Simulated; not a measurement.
# H, a composed functional: a self-consistent calculation at fixed positions

Program: an electronic-structure code (development build), plane waves with its own PAW datasets. The system is an isolated atom, molecule or cluster in a periodic box.

## Input

Lengths are in Å, energies in eV and positions fractional. Keys for the starting density, mixing and convergence are left out.

```yaml
crystal:
  lattice:
    - [9.358545, 0.0, 0.0]
    - [0.0, 9.320641, 0.0]
    - [0.0, 0.0, 8.975781]
  atoms:
    - { symbol: H, position: [0.5, 0.5, 0.5], spin: 1.0 }
kpoints:
  mp_grid: { grid: [1, 1, 1], shift: [0, 0, 0] }
magnetization:
  spin_polarized: true
scf:
  occupations: { method: fermi_dirac }
hamiltonian:
  pseudopotentials: { kind: paw }
  xc:
    exchange: pbe
    correlation: pbe
    exx: [{ coeff: 0.215, omega: 0.951 }, { coeff: 0.119 }]
basis:
  ecutwfc: 420
```

## Result

- Free energy: -13.6159 eV per cell, -13.6159 eV per atom (its zero depends on the PAW datasets)
- Valence electrons: 1
- k-points at the start of the run: 1
- Spin: collinear
- Total spin moment of the cell: about 1.0 μB

Electrons near each atom are the smooth valence density's integral over a sphere (radii in Å: H 0.66). The spheres may overlap, only waves up to 11 Å⁻¹ are summed, and the values aren't ionic charges. The spin moments are the program's own, from other spheres that don't overlap.

| Atom | Electrons | Spin moment, μB |
|---|---|---|
| H 1 | 0.45 | 1.00 |

Long-wave Fourier components of the smooth valence density, as its integral over the cell times exp(-iG·r), in electrons:

| h k l | d, Å | Re | Im |
|---|---|---|---|
| 1 0 0 | 9.358 | -0.94 | 0.00 |
| 0 1 0 | 9.321 | -0.94 | 0.00 |
| 0 0 1 | 8.976 | -0.93 | 0.00 |
| 1 1 0 | 6.604 | 0.88 | 0.00 |
| 1 -1 0 | 6.604 | 0.88 | 0.00 |
| 1 0 1 | 6.478 | 0.87 | 0.00 |
| 1 0 -1 | 6.478 | 0.87 | 0.00 |
| 0 1 1 | 6.465 | 0.87 | 0.00 |
| 0 1 -1 | 6.465 | 0.87 | 0.00 |
| 1 1 1 | 5.319 | -0.82 | 0.00 |
| 1 1 -1 | 5.319 | -0.82 | 0.00 |
| 1 -1 1 | 5.319 | -0.82 | 0.00 |
| 1 -1 -1 | 5.319 | -0.82 | 0.00 |
| 2 0 0 | 4.679 | 0.78 | 0.00 |

This state isn't known to be the ground state.
